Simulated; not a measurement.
# Cd8As8Na8O, a composed functional: a self-consistent calculation at fixed positions

Program: an electronic-structure code (development build), plane waves with its own PAW datasets. The cell is a crystal's, with a point defect. It was generated, and needn't be a real material.

## Input

Lengths are in Å, energies in eV and positions fractional. Keys for the starting density, mixing and convergence are left out.

```yaml
crystal:
  lattice:
    - [7.635884, 4.526218, -0.018397]
    - [-7.589599, 4.44779, 0.019645]
    - [-0.020196, 0.001123, 7.979308]
  atoms:
    - { symbol: Cd, position: [0.547029, 0.195791, 0.069239] }
    - { symbol: Cd, position: [0.059677, 0.700261, 0.086348] }
    - { symbol: Cd, position: [0.19878, 0.04208, 0.56838] }
    - { symbol: Cd, position: [0.716486, 0.546231, 0.568322] }
    - { symbol: Cd, position: [0.330691, 0.462446, 0.425238] }
    - { symbol: Cd, position: [0.79371, 0.959621, 0.430872] }
    - { symbol: Cd, position: [0.960066, 0.326241, 0.933415] }
    - { symbol: Cd, position: [0.445998, 0.805646, 0.931122] }
    - { symbol: As, position: [0.740809, 0.006628, 0.106367] }
    - { symbol: As, position: [0.253347, 0.513, 0.121972] }
    - { symbol: As, position: [0.009577, 0.222245, 0.592048] }
    - { symbol: As, position: [0.508283, 0.741062, 0.608916] }
    - { symbol: As, position: [0.475069, 0.256046, 0.414432] }
    - { symbol: As, position: [0.994677, 0.788691, 0.3916] }
    - { symbol: As, position: [0.746245, 0.478468, 0.889142] }
    - { symbol: As, position: [0.257277, 0.988204, 0.892291] }
    - { symbol: Na, position: [0.625398, 0.153062, 0.671912] }
    - { symbol: Na, position: [0.107045, 0.638531, 0.664788] }
    - { symbol: Na, position: [0.165616, 0.140649, 0.188569] }
    - { symbol: Na, position: [0.622459, 0.60459, 0.166328] }
    - { symbol: Na, position: [0.377362, 0.379344, 0.795381] }
    - { symbol: Na, position: [0.864287, 0.89921, 0.831262] }
    - { symbol: Na, position: [0.872694, 0.364311, 0.323556] }
    - { symbol: Na, position: [0.395231, 0.881694, 0.326648] }
    - { symbol: O, position: [0.343502, 0.922254, 0.734698] }
kpoints:
  mp_grid: { grid: [3, 3, 3], shift: [0.5, 0.0, 0.0] }
magnetization:
  spin_polarized: false
scf:
  occupations: { method: gaussian, width: 0.0793 }
  lower_state_search: "off"
hamiltonian:
  pseudopotentials: { kind: paw }
  xc: { exchange: r2scan, correlation: pbe }
basis:
  ecutwfc: 500
```

## Result

- Free energy: -117542.3785 eV per cell, -4701.6951 eV per atom (its zero depends on the PAW datasets)
- Energy extrapolated to zero smearing: -117542.3785 eV per cell
- Valence electrons: 358
- k-points at the start of the run: 14
- Spin: not polarised

Electrons near each atom are the smooth valence density's integral over a sphere (radii in Å: Cd 1.40, As 1.40, Na 1.40, O 0.95). The spheres may overlap, only waves up to 11 Å⁻¹ are summed, and the values aren't ionic charges.

| Atom | Electrons |
|---|---|
| Cd 1 | 18.72 |
| Cd 2 | 18.69 |
| Cd 3 | 18.85 |
| Cd 4 | 18.73 |
| Cd 5 | 18.79 |
| Cd 6 | 18.79 |
| Cd 7 | 18.64 |
| Cd 8 | 18.73 |
| As 9 | 14.09 |
| As 10 | 14.12 |
| As 11 | 14.11 |
| As 12 | 14.11 |
| As 13 | 14.21 |
| As 14 | 14.18 |
| As 15 | 14.12 |
| As 16 | 14.78 |
| Na 17 | 8.31 |
| Na 18 | 8.27 |
| Na 19 | 8.24 |
| Na 20 | 8.25 |
| Na 21 | 8.25 |
| Na 22 | 8.25 |
| Na 23 | 8.23 |
| Na 24 | 8.25 |
| O 25 | 5.82 |

Long-wave Fourier components of the smooth valence density, as the integral over the cell of the density times exp(-iG·r), in electrons:

| h k l | d, Å | Re | Im |
|---|---|---|---|
| 0 0 1 | 7.979 | -6.09 | 2.79 |
| 1 0 0 | 7.766 | -9.60 | -6.66 |
| 0 1 0 | 7.696 | 7.42 | 0.87 |
| 1 -1 0 | 7.612 | -5.12 | -7.52 |
| 1 0 -1 | 5.572 | -1.30 | 2.82 |
| 1 0 1 | 5.559 | -0.13 | -3.49 |
| 0 1 1 | 5.547 | -5.11 | 6.61 |
| 0 1 -1 | 5.532 | -2.98 | -2.89 |
| 1 -1 -1 | 5.522 | -66.1 | 8.95 |
| 1 -1 1 | 5.494 | -51.5 | -3.75 |
| 1 1 0 | 4.487 | 6.13 | -4.93 |
| 2 -1 0 | 4.437 | -6.18 | -1.10 |
| 1 -2 0 | 4.398 | -0.50 | 4.29 |
| 0 0 2 | 3.990 | 61.2 | -5.02 |

This state isn't known to be the ground state.
